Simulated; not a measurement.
# Mg2Mn2Br2, r2SCAN: a self-consistent calculation at fixed positions

Program: an electronic-structure code (development build), plane waves with its own PAW datasets. The cell is a known structure type with other elements put in, at an estimated volume. It was generated, and needn't be a real material.

## Input

Lengths are in Å, energies in eV and positions fractional. Keys for the starting density, mixing and convergence are left out.

```yaml
crystal:
  lattice:
    - [4.38151, 0.0, 0.0]
    - [0.0, 4.38151, 0.0]
    - [0.0, 0.0, 7.241708]
  atoms:
    - { symbol: Mg, position: [0.0, 0.5, 0.165] }
    - { symbol: Mg, position: [0.5, 0.0, 0.835] }
    - { symbol: Mn, position: [0.0, 0.0, 0.0] }
    - { symbol: Mn, position: [0.5, 0.5, 0.0] }
    - { symbol: Br, position: [0.0, 0.5, 0.742] }
    - { symbol: Br, position: [0.5, 0.0, 0.258] }
kpoints:
  mp_grid: { grid: [4, 4, 3], shift: [0.0, 0.0, 0.0] }
magnetization:
  spin_polarized: false
scf:
  occupations: { method: fermi_dirac, width: 0.1303 }
  lower_state_search: "off"
hamiltonian:
  pseudopotentials: { kind: paw }
  xc: r2scan
basis:
  ecutwfc: 500
```

## Result

- Free energy: -17239.8897 eV per cell, -2873.3150 eV per atom (its zero depends on the PAW datasets)
- Energy extrapolated to zero smearing: -17239.5531 eV per cell
- Valence electrons: 64
- k-points at the start of the run: 12
- Spin: not polarised

Electrons near each atom are the smooth valence density's integral over a sphere (radii in Å: Mg 1.40, Mn 1.40, Br 1.40). The spheres may overlap, only waves up to 11 Å⁻¹ are summed, and the values aren't ionic charges.

| Atom | Electrons |
|---|---|
| Mg 1 | 9.22 |
| Mg 2 | 9.22 |
| Mn 3 | 14.41 |
| Mn 4 | 14.41 |
| Br 5 | 6.04 |
| Br 6 | 6.04 |

Long-wave Fourier components of the smooth valence density, as its integral over the cell times exp(-iG·r), in electrons:

| h k l | d, Å | Re | Im |
|---|---|---|---|
| 0 0 1 | 7.242 | 36.8 | 0.00 |
| 0 1 1 | 3.749 | 0.00 | 5.41 |
| 0 1 -1 | 3.749 | 0.00 | -5.41 |
| 1 0 1 | 3.749 | 0.00 | -5.41 |
| 1 0 -1 | 3.749 | 0.00 | 5.41 |
| 0 0 2 | 3.621 | 8.61 | 0.00 |
| 1 1 0 | 3.098 | 0.99 | 0.00 |
| 1 -1 0 | 3.098 | 0.99 | 0.00 |
| 1 1 1 | 2.849 | 13.3 | 0.00 |
| 1 1 -1 | 2.849 | 13.3 | 0.00 |
| 1 -1 1 | 2.849 | 13.3 | 0.00 |
| 1 -1 -1 | 2.849 | 13.3 | 0.00 |
| 0 1 2 | 2.791 | 0.00 | 12.9 |
| 0 1 -2 | 2.791 | 0.00 | -12.9 |

This state isn't known to be the ground state.
